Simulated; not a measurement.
# La2Ge4SiLi, a composed functional: a self-consistent calculation at fixed positions

Program: an electronic-structure code (development build), plane waves with its own PAW datasets. The cell is a crystal's, with a point defect. It was generated, and needn't be a real material.

## Input

Lengths are in Å, energies in eV and positions fractional. Keys for the starting density, mixing and convergence are left out.

```yaml
crystal:
  lattice:
    - [3.864827, 0.087291, -0.020856]
    - [1.710644, -10.200757, -0.065247]
    - [0.021983, -0.022744, -4.264307]
  atoms:
    - { symbol: La, position: [0.172159, 0.680182, 0.010363] }
    - { symbol: La, position: [0.826569, 0.330924, 0.980662] }
    - { symbol: Ge, position: [0.014326, 0.894876, 0.485944] }
    - { symbol: Ge, position: [0.959508, 0.110077, 0.45445] }
    - { symbol: Ge, position: [0.450438, 0.119853, 0.009454] }
    - { symbol: Ge, position: [0.589025, 0.886384, 0.00659] }
    - { symbol: Si, position: [0.290125, 0.412235, 0.516915] }
    - { symbol: Li, position: [0.999197, 0.994519, 0.005667] }
kpoints:
  mp_grid: { grid: [5, 2, 4], shift: [0.0, 0.0, 0.0] }
magnetization:
  spin_polarized: false
scf:
  occupations: { method: fermi_dirac, width: 0.044 }
  lower_state_search: "off"
hamiltonian:
  pseudopotentials: { kind: paw }
  xc: { exchange: r2scan, correlation: pbesol }
basis:
  ecutwfc: 500
```

## Result

- Free energy: -30629.2559 eV per cell, -3828.6570 eV per atom (its zero depends on the PAW datasets)
- Energy extrapolated to zero smearing: -30629.2426 eV per cell
- Valence electrons: 85
- k-points at the start of the run: 22
- Spin: not polarised

Electrons near each atom are the smooth valence density's integral over a sphere (radii in Å: La 1.40, Ge 1.40, Si 1.40, Li 1.40). The spheres may overlap, only waves up to 11 Å⁻¹ are summed, and the values aren't ionic charges.

| Atom | Electrons |
|---|---|
| La 1 | 8.23 |
| La 2 | 8.37 |
| Ge 3 | 13.30 |
| Ge 4 | 13.25 |
| Ge 5 | 13.23 |
| Ge 6 | 13.34 |
| Si 7 | 3.22 |
| Li 8 | 4.23 |

Long-wave Fourier components of the smooth valence density, as its integral over the cell times exp(-iG·r), in electrons:

| h k l | d, Å | Re | Im |
|---|---|---|---|
| 0 1 0 | 10.236 | 31.7 | -2.27 |
| 0 2 0 | 5.118 | 2.59 | 3.16 |
| 0 0 1 | 4.264 | 13.2 | -4.84 |
| 0 1 1 | 3.952 | -2.15 | -3.53 |
| 0 1 -1 | 3.921 | -1.22 | 5.41 |
| 1 0 0 | 3.826 | 8.85 | 2.31 |
| 1 1 0 | 3.765 | 6.50 | 6.01 |
| 1 -1 0 | 3.427 | -1.03 | 2.91 |
| 0 3 0 | 3.412 | -9.99 | -1.29 |
| 1 2 0 | 3.299 | -8.62 | 1.83 |
| 0 2 1 | 3.294 | -9.31 | -1.85 |
| 0 2 -1 | 3.258 | -3.28 | 0.14 |
| 1 -2 0 | 2.874 | 11.2 | -0.57 |
| 1 0 1 | 2.860 | -29.5 | -1.08 |

This state isn't known to be the ground state.
